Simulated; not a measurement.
# SnMg2, PBE: a self-consistent calculation at fixed positions

Program: an electronic-structure code (development build), plane waves with its own PAW datasets. The cell is disordered. It was generated, and needn't be a real material.

## Input

Lengths are in Å, energies in eV and positions fractional. Keys for the starting density, mixing and convergence are left out.

```yaml
crystal:
  lattice:
    - [5.164872, -0.299535, 0.573839]
    - [0.174621, 3.969409, 2.676643]
    - [-1.073479, -0.921504, 3.035481]
  atoms:
    - { symbol: Sn, position: [0.872323, 0.328773, 0.13188] }
    - { symbol: Mg, position: [0.508254, 0.699659, 0.43898] }
    - { symbol: Mg, position: [0.328796, 0.172571, 0.7852] }
kpoints:
  mp_grid: { grid: [4, 4, 6], shift: [0.0, 0.0, 0.0] }
magnetization:
  spin_polarized: false
scf:
  occupations: { method: fermi_dirac }
  lower_state_search: "off"
hamiltonian:
  pseudopotentials: { kind: paw }
  xc: pbe
basis:
  ecutwfc: 420
```

## Result

- Free energy: -9871.0913 eV per cell, -3290.3638 eV per atom (its zero depends on the PAW datasets)
- Energy extrapolated to zero smearing: -9871.0739 eV per cell
- Valence electrons: 34
- k-points at the start of the run: 52
- Spin: not polarised

Electrons near each atom are the smooth valence density's integral over a sphere (radii in Å: Sn 1.40, Mg 1.40). The spheres may overlap, only waves up to 11 Å⁻¹ are summed, and the values aren't ionic charges.

| Atom | Electrons |
|---|---|
| Sn 1 | 12.23 |
| Mg 2 | 8.96 |
| Mg 3 | 8.99 |

Long-wave Fourier components of the smooth valence density, as its integral over the cell times exp(-iG·r), in electrons:

| h k l | d, Å | Re | Im |
|---|---|---|---|
| 1 0 0 | 5.067 | -4.74 | 1.04 |
| 0 1 0 | 4.589 | -3.79 | -8.90 |
| 1 1 0 | 3.605 | -2.80 | -16.2 |
| 1 -1 0 | 3.229 | -1.65 | 3.03 |
| 0 0 1 | 3.146 | 0.68 | -1.92 |
| 0 1 1 | 3.024 | 3.43 | -5.57 |
| 1 0 -1 | 2.989 | -0.90 | 7.05 |
| 1 -1 -1 | 2.777 | -15.8 | -13.9 |
| 2 0 0 | 2.533 | 2.74 | 11.6 |
| 1 1 1 | 2.448 | -8.65 | -6.84 |
| 1 0 1 | 2.439 | 17.4 | -2.27 |
| 2 1 0 | 2.329 | 7.30 | 8.89 |
| 0 1 -1 | 2.308 | -3.08 | -16.0 |
| 1 1 -1 | 2.299 | 5.05 | 9.60 |

This state isn't known to be the ground state.
